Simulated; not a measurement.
# K2SiF6, PBE: a self-consistent calculation at fixed positions

Program: an electronic-structure code (development build), plane waves with its own PAW datasets. The cell is strained, with displaced atoms. It was generated, and needn't be a real material.

## Input

Lengths are in Å, energies in eV and positions fractional. Keys for the starting density, mixing and convergence are left out.

```yaml
crystal:
  lattice:
    - [0.02787, 4.073631, 4.04389]
    - [4.09146, 0.053343, 4.018417]
    - [4.134494, 4.091192, 0.010308]
  atoms:
    - { symbol: K, position: [0.181559, 0.29067, 0.251977] }
    - { symbol: K, position: [0.781938, 0.702563, 0.732365] }
    - { symbol: Si, position: [0.975307, 0.964621, 0.031828] }
    - { symbol: F, position: [0.812668, 0.160692, 0.214636] }
    - { symbol: F, position: [0.170359, 0.774369, 0.259446] }
    - { symbol: F, position: [0.199892, 0.799107, 0.773058] }
    - { symbol: F, position: [0.787838, 0.214793, 0.814109] }
    - { symbol: F, position: [0.223954, 0.176123, 0.789097] }
    - { symbol: F, position: [0.794768, 0.772664, 0.210537] }
kpoints:
  mp_grid: { grid: [4, 4, 4], shift: [0.5, 0.0, 0.5] }
magnetization:
  spin_polarized: false
scf:
  occupations: { method: fermi_dirac }
  lower_state_search: "off"
hamiltonian:
  pseudopotentials: { kind: paw }
  xc: pbe
basis:
  ecutwfc: 420
```

## Result

- Free energy: -8571.4485 eV per cell, -952.3832 eV per atom (its zero depends on the PAW datasets)
- Energy extrapolated to zero smearing: -8571.4485 eV per cell
- Valence electrons: 64
- k-points at the start of the run: 32
- Spin: not polarised

Electrons near each atom are the smooth valence density's integral over a sphere (radii in Å: K 1.40, Si 1.40, F 0.96). The spheres may overlap, only waves up to 11 Å⁻¹ are summed, and the values aren't ionic charges.

| Atom | Electrons |
|---|---|
| K 1 | 7.84 |
| K 2 | 7.85 |
| Si 3 | 9.10 |
| F 4 | 6.90 |
| F 5 | 6.80 |
| F 6 | 6.77 |
| F 7 | 6.83 |
| F 8 | 6.75 |
| F 9 | 6.92 |

Long-wave Fourier components of the smooth valence density, as its integral over the cell times exp(-iG·r), in electrons:

| h k l | d, Å | Re | Im |
|---|---|---|---|
| 1 1 1 | 4.723 | 13.6 | 0.79 |
| 0 0 1 | 4.707 | 8.74 | -0.72 |
| 1 0 0 | 4.681 | 18.0 | 0.92 |
| 0 1 0 | 4.641 | 9.77 | 1.65 |
| 0 1 1 | 4.099 | 4.29 | -2.91 |
| 1 0 1 | 4.055 | 3.69 | -1.73 |
| 1 1 0 | 4.026 | 2.80 | 0.90 |
| 1 1 2 | 2.908 | 2.48 | 4.51 |
| 1 0 -1 | 2.878 | 0.83 | 5.97 |
| 2 1 1 | 2.870 | 2.84 | 3.03 |
| 1 2 1 | 2.867 | 3.73 | -2.55 |
| 1 -1 0 | 2.858 | 2.67 | -1.24 |
| 0 1 -1 | 2.844 | 1.70 | -3.13 |
| 0 1 2 | 2.478 | -0.04 | -1.51 |

This state isn't known to be the ground state.
